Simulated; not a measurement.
# Ag5S4PCl2, PBE: a self-consistent calculation at fixed positions

Program: an electronic-structure code (development build), plane waves with its own PAW datasets. The cell is a slab in vacuum. It was generated, and needn't be a real material.

## Input

Lengths are in Å, energies in eV and positions fractional. Keys for the starting density, mixing and convergence are left out.

```yaml
crystal:
  lattice:
    - [7.383969, 0.0, 0.0]
    - [-0.146359, 6.433794, 0.0]
    - [0.0, 0.0, 18.566642]
  atoms:
    - { symbol: Ag, position: [0.500893, 0.32114, 0.043446] }
    - { symbol: Ag, position: [0.77736, 0.777762, 0.157135] }
    - { symbol: Ag, position: [0.210204, 0.269243, 0.230566] }
    - { symbol: Ag, position: [0.212292, 0.778792, 0.15643] }
    - { symbol: Ag, position: [0.770753, 0.274687, 0.230796] }
    - { symbol: S, position: [0.992646, 0.651885, 0.257343] }
    - { symbol: S, position: [0.99535, 0.172136, 0.134552] }
    - { symbol: P, position: [0.995404, 0.383226, 0.041875] }
    - { symbol: S, position: [0.225323, 0.562691, 0.041742] }
    - { symbol: S, position: [0.768242, 0.568548, 0.045667] }
    - { symbol: Cl, position: [0.486471, 0.022698, 0.14774] }
    - { symbol: Cl, position: [0.485512, 0.504336, 0.242675] }
kpoints:
  mp_grid: { grid: [3, 3, 1], shift: [0.5, 0.0, 0.0] }
magnetization:
  spin_polarized: false
scf:
  occupations: { method: fermi_dirac }
  lower_state_search: "off"
hamiltonian:
  pseudopotentials: { kind: paw }
  xc: pbe
basis:
  ecutwfc: 420
```

## Result

- Free energy: -44476.0613 eV per cell, -3706.3384 eV per atom (its zero depends on the PAW datasets)
- Energy extrapolated to zero smearing: -44476.0021 eV per cell
- Valence electrons: 138
- k-points at the start of the run: 5
- Spin: not polarised

Electrons near each atom are the smooth valence density's integral over a sphere (radii in Å: Ag 1.40, S 1.32, P 1.39, Cl 1.28). The spheres may overlap, only waves up to 11 Å⁻¹ are summed, and the values aren't ionic charges.

| Atom | Electrons |
|---|---|
| Ag 1 | 17.90 |
| Ag 2 | 17.92 |
| Ag 3 | 17.90 |
| Ag 4 | 17.93 |
| Ag 5 | 17.84 |
| S 6 | 5.03 |
| S 7 | 5.33 |
| P 8 | 4.94 |
| S 9 | 5.42 |
| S 10 | 5.41 |
| Cl 11 | 6.18 |
| Cl 12 | 6.17 |

Long-wave Fourier components of the smooth valence density, as its integral over the cell times exp(-iG·r), in electrons:

| h k l | d, Å | Re | Im |
|---|---|---|---|
| 0 0 1 | 18.567 | 67.4 | -101 |
| 0 0 2 | 9.283 | -35.0 | -71.1 |
| 1 0 0 | 7.382 | -0.23 | 0.17 |
| 1 0 1 | 6.860 | -7.36 | -6.95 |
| 1 0 -1 | 6.860 | -7.70 | 7.03 |
| 0 1 0 | 6.434 | -19.0 | -15.0 |
| 0 0 3 | 6.189 | -34.4 | 9.06 |
| 0 1 1 | 6.079 | -19.6 | 4.75 |
| 0 1 -1 | 6.079 | -1.92 | -9.85 |
| 1 0 2 | 5.778 | -16.6 | 0.08 |
| 1 0 -2 | 5.778 | -16.8 | -0.25 |
| 0 1 2 | 5.288 | 2.91 | 2.06 |
| 0 1 -2 | 5.288 | -16.5 | 6.38 |
| 1 -1 0 | 4.906 | 3.48 | -14.3 |

This state isn't known to be the ground state.
